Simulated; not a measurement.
# InBr6LiRb2, PBE0: a self-consistent calculation at fixed positions

Program: an electronic-structure code (development build), plane waves with its own PAW datasets. The cell is a known structure type with other elements put in, then strained and with its atoms displaced. It was generated, and needn't be a real material.

## Input

Lengths are in Å, energies in eV and positions fractional. Keys for the starting density, mixing and convergence are left out.

```yaml
crystal:
  lattice:
    - [0.048474, 7.596535, -0.029399]
    - [7.865193, 0.048474, -0.13903]
    - [4.056443, 3.843568, -5.507008]
  atoms:
    - { symbol: In, position: [0.015533, 0.021384, 0.980877] }
    - { symbol: Br, position: [0.228625, 0.251386, 0.50727] }
    - { symbol: Br, position: [0.761869, 0.751751, 0.493821] }
    - { symbol: Li, position: [0.499163, 0.486172, 0.003812] }
    - { symbol: Br, position: [0.244409, 0.251053, 0.995258] }
    - { symbol: Br, position: [0.260473, 0.768457, 0.986839] }
    - { symbol: Br, position: [0.738052, 0.740494, 0.992044] }
    - { symbol: Br, position: [0.763876, 0.25236, 0.000802] }
    - { symbol: Rb, position: [0.759541, 0.260357, 0.490189] }
    - { symbol: Rb, position: [0.255031, 0.735475, 0.508082] }
kpoints:
  mp_grid: { grid: [2, 2, 2], shift: [0, 0, 0] }
magnetization:
  spin_polarized: false
scf:
  occupations: { method: cold, width: 0.1503 }
hamiltonian:
  pseudopotentials: { kind: paw }
  xc: pbe0
basis:
  ecutwfc: 420
```

## Result

The hybrid ran on the mesh above. Its free energy and density were then corrected to a 3×3×4 mesh, by adding the change that a PBE run showed between the two meshes.

- Free energy: -29068.9593 eV per cell, -2906.8959 eV per atom (its zero depends on the PAW datasets)
- Valence electrons: 76
- k-points at the start of the run: 8
- Spin: not polarised

Electrons near each atom are the smooth valence density's integral over a sphere (radii in Å: In 1.40, Br 1.40, Li 1.40, Rb 1.40). The spheres may overlap, only waves up to 11 Å⁻¹ are summed, and the values aren't ionic charges.

| Atom | Electrons |
|---|---|
| In 1 | 11.27 |
| Br 2 | 6.14 |
| Br 3 | 6.10 |
| Li 4 | 2.49 |
| Br 5 | 6.14 |
| Br 6 | 6.10 |
| Br 7 | 6.09 |
| Br 8 | 6.13 |
| Rb 9 | 7.43 |
| Rb 10 | 7.43 |

Long-wave Fourier components of the smooth valence density, as its integral over the cell times exp(-iG·r), in electrons:

| h k l | d, Å | Re | Im |
|---|---|---|---|
| 0 1 1 | 6.475 | 9.03 | -0.31 |
| 0 1 0 | 6.258 | 7.56 | -1.61 |
| 1 0 1 | 6.242 | 8.72 | 0.20 |
| 1 0 0 | 6.199 | 9.80 | -0.97 |
| 1 1 1 | 5.496 | 10.1 | -2.95 |
| 1 -1 0 | 5.429 | 10.2 | 1.84 |
| 0 0 1 | 5.420 | 10.1 | 2.04 |
| 0 2 1 | 3.930 | 13.3 | -0.92 |
| 1 1 2 | 3.920 | 13.4 | -2.11 |
| 1 -1 -1 | 3.874 | 13.4 | -1.62 |
| 1 1 0 | 3.802 | 12.9 | -4.22 |
| 1 -1 1 | 3.799 | 13.0 | 0.63 |
| 2 0 1 | 3.798 | 13.2 | -1.49 |
| 1 2 2 | 3.373 | 6.33 | -1.15 |

This state isn't known to be the ground state.
